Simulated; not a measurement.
# Ba2MgMnC6, a composed functional: a self-consistent calculation at fixed positions

Program: an electronic-structure code (development build), plane waves with its own PAW datasets. The cell is a known structure type with other elements put in, then strained and with its atoms displaced. It was generated, and needn't be a real material.

## Input

Lengths are in Å, energies in eV and positions fractional. Keys for the starting density, mixing and convergence are left out.

```yaml
crystal:
  lattice:
    - [0.010742, 3.872299, 3.873056]
    - [3.879769, 0.006935, 3.876862]
    - [3.848433, 3.844769, 0.038271]
  atoms:
    - { symbol: Ba, position: [0.244583, 0.244472, 0.247582] }
    - { symbol: Ba, position: [0.761674, 0.741057, 0.752242] }
    - { symbol: Mg, position: [0.999683, 0.994658, 0.007334] }
    - { symbol: Mn, position: [0.508876, 0.494427, 0.498081] }
    - { symbol: C, position: [0.731909, 0.268034, 0.259599] }
    - { symbol: C, position: [0.260083, 0.741034, 0.263899] }
    - { symbol: C, position: [0.262951, 0.736952, 0.738903] }
    - { symbol: C, position: [0.737084, 0.264847, 0.739296] }
    - { symbol: C, position: [0.264249, 0.26164, 0.738794] }
    - { symbol: C, position: [0.732454, 0.746314, 0.265912] }
kpoints:
  mp_grid: { grid: [4, 4, 4], shift: [0.0, 0.0, 0.0] }
magnetization:
  spin_polarized: false
scf:
  occupations: { method: fermi_dirac, width: 0.0933 }
  lower_state_search: "off"
hamiltonian:
  pseudopotentials: { kind: paw }
  xc: { exchange: r2scan, correlation: pbe }
basis:
  ecutwfc: 500
```

## Result

- Free energy: -19250.4623 eV per cell, -1925.0462 eV per atom (its zero depends on the PAW datasets)
- Energy extrapolated to zero smearing: -19250.3970 eV per cell
- Valence electrons: 69
- k-points at the start of the run: 36
- Spin: not polarised

Electrons near each atom are the smooth valence density's integral over a sphere (radii in Å: Ba 1.40, Mg 1.40, Mn 1.40, C 1.06). The spheres may overlap, only waves up to 11 Å⁻¹ are summed, and the values aren't ionic charges.

| Atom | Electrons |
|---|---|
| Ba 1 | 7.67 |
| Ba 2 | 7.67 |
| Mg 3 | 10.62 |
| Mn 4 | 17.11 |
| C 5 | 3.70 |
| C 6 | 3.64 |
| C 7 | 3.62 |
| C 8 | 3.67 |
| C 9 | 3.64 |
| C 10 | 3.67 |

Long-wave Fourier components of the smooth valence density, as its integral over the cell times exp(-iG·r), in electrons:

| h k l | d, Å | Re | Im |
|---|---|---|---|
| 1 1 1 | 4.475 | -6.00 | 0.02 |
| 0 1 0 | 4.464 | -5.53 | -0.13 |
| 1 0 0 | 4.458 | -5.05 | 0.68 |
| 0 0 1 | 4.416 | -5.26 | -0.54 |
| 0 1 1 | 3.858 | 15.5 | -0.34 |
| 1 1 0 | 3.856 | 15.5 | -0.20 |
| 1 0 1 | 3.855 | 15.5 | -0.58 |
| 1 2 1 | 2.742 | 18.3 | 0.94 |
| 2 1 1 | 2.738 | 18.3 | -0.45 |
| 1 -1 0 | 2.735 | 18.2 | -1.58 |
| 1 1 2 | 2.720 | 18.1 | -0.31 |
| 0 1 -1 | 2.714 | 18.1 | 1.02 |
| 1 0 -1 | 2.712 | 18.1 | -0.52 |
| 2 2 1 | 2.337 | -1.74 | 0.40 |

This state isn't known to be the ground state.
